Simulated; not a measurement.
# Ni4Sb4Se4, a composed functional: a self-consistent calculation at fixed positions

Program: an electronic-structure code (development build), plane waves with its own PAW datasets. The cell is a slab in vacuum. It was generated, and needn't be a real material.

## Input

Lengths are in Å, energies in eV and positions fractional. Keys for the starting density, mixing and convergence are left out.

```yaml
crystal:
  lattice:
    - [5.890518, 0.0, 0.0]
    - [-0.152971, -6.083779, 0.0]
    - [0.0, 0.0, 17.334089]
  atoms:
    - { symbol: Ni, position: [0.001659, 0.994937, 0.145622] }
    - { symbol: Ni, position: [0.992668, 0.570345, 0.309434] }
    - { symbol: Ni, position: [0.497603, 0.509267, 0.160609] }
    - { symbol: Ni, position: [0.502321, 0.029453, 0.325031] }
    - { symbol: Sb, position: [0.640282, 0.603309, 0.02015] }
    - { symbol: Sb, position: [0.374559, 0.896407, 0.197942] }
    - { symbol: Sb, position: [0.881276, 0.148239, 0.279869] }
    - { symbol: Sb, position: [0.120708, 0.379675, 0.110846] }
    - { symbol: Se, position: [0.39713, 0.408365, 0.280965] }
    - { symbol: Se, position: [0.629157, 0.117826, 0.110742] }
    - { symbol: Se, position: [0.142423, 0.889979, 0.022274] }
    - { symbol: Se, position: [0.869161, 0.620976, 0.190798] }
kpoints:
  mp_grid: { grid: [3, 3, 1], shift: [0.5, 0.0, 0.0] }
magnetization:
  spin_polarized: false
scf:
  occupations: { method: fermi_dirac }
  lower_state_search: "off"
hamiltonian:
  pseudopotentials: { kind: paw }
  xc: { exchange: r2scan, correlation: pbe }
basis:
  ecutwfc: 500
```

## Result

- Free energy: -71279.8098 eV per cell, -5939.9841 eV per atom (its zero depends on the PAW datasets)
- Energy extrapolated to zero smearing: -71279.7041 eV per cell
- Valence electrons: 196
- k-points at the start of the run: 5
- Spin: not polarised

Electrons near each atom are the smooth valence density's integral over a sphere (radii in Å: Ni 1.38, Sb 1.40, Se 1.40). The spheres may overlap, only waves up to 11 Å⁻¹ are summed, and the values aren't ionic charges.

| Atom | Electrons |
|---|---|
| Ni 1 | 17.97 |
| Ni 2 | 17.38 |
| Ni 3 | 18.02 |
| Ni 4 | 17.44 |
| Sb 5 | 12.77 |
| Sb 6 | 13.19 |
| Sb 7 | 13.03 |
| Sb 8 | 13.10 |
| Se 9 | 15.07 |
| Se 10 | 15.12 |
| Se 11 | 14.85 |
| Se 12 | 15.36 |

Long-wave Fourier components of the smooth valence density, as its integral over the cell times exp(-iG·r), in electrons:

| h k l | d, Å | Re | Im |
|---|---|---|---|
| 0 0 1 | 17.334 | 64.1 | -144 |
| 0 0 2 | 8.667 | -50.8 | -50.6 |
| 0 1 0 | 6.084 | -1.02 | 3.46 |
| 1 0 0 | 5.889 | -1.01 | 2.24 |
| 0 0 3 | 5.778 | 2.40 | 3.75 |
| 0 1 1 | 5.740 | -3.78 | 15.2 |
| 0 1 -1 | 5.740 | 7.38 | 8.00 |
| 1 0 1 | 5.576 | 6.85 | 2.06 |
| 1 0 -1 | 5.576 | 1.81 | -1.79 |
| 0 1 2 | 4.979 | 12.5 | 10.7 |
| 0 1 -2 | 4.979 | 5.79 | 12.5 |
| 1 0 2 | 4.871 | 4.80 | -7.10 |
| 1 0 -2 | 4.871 | 1.50 | 2.76 |
| 0 0 4 | 4.333 | -7.01 | -24.5 |

This state isn't known to be the ground state.
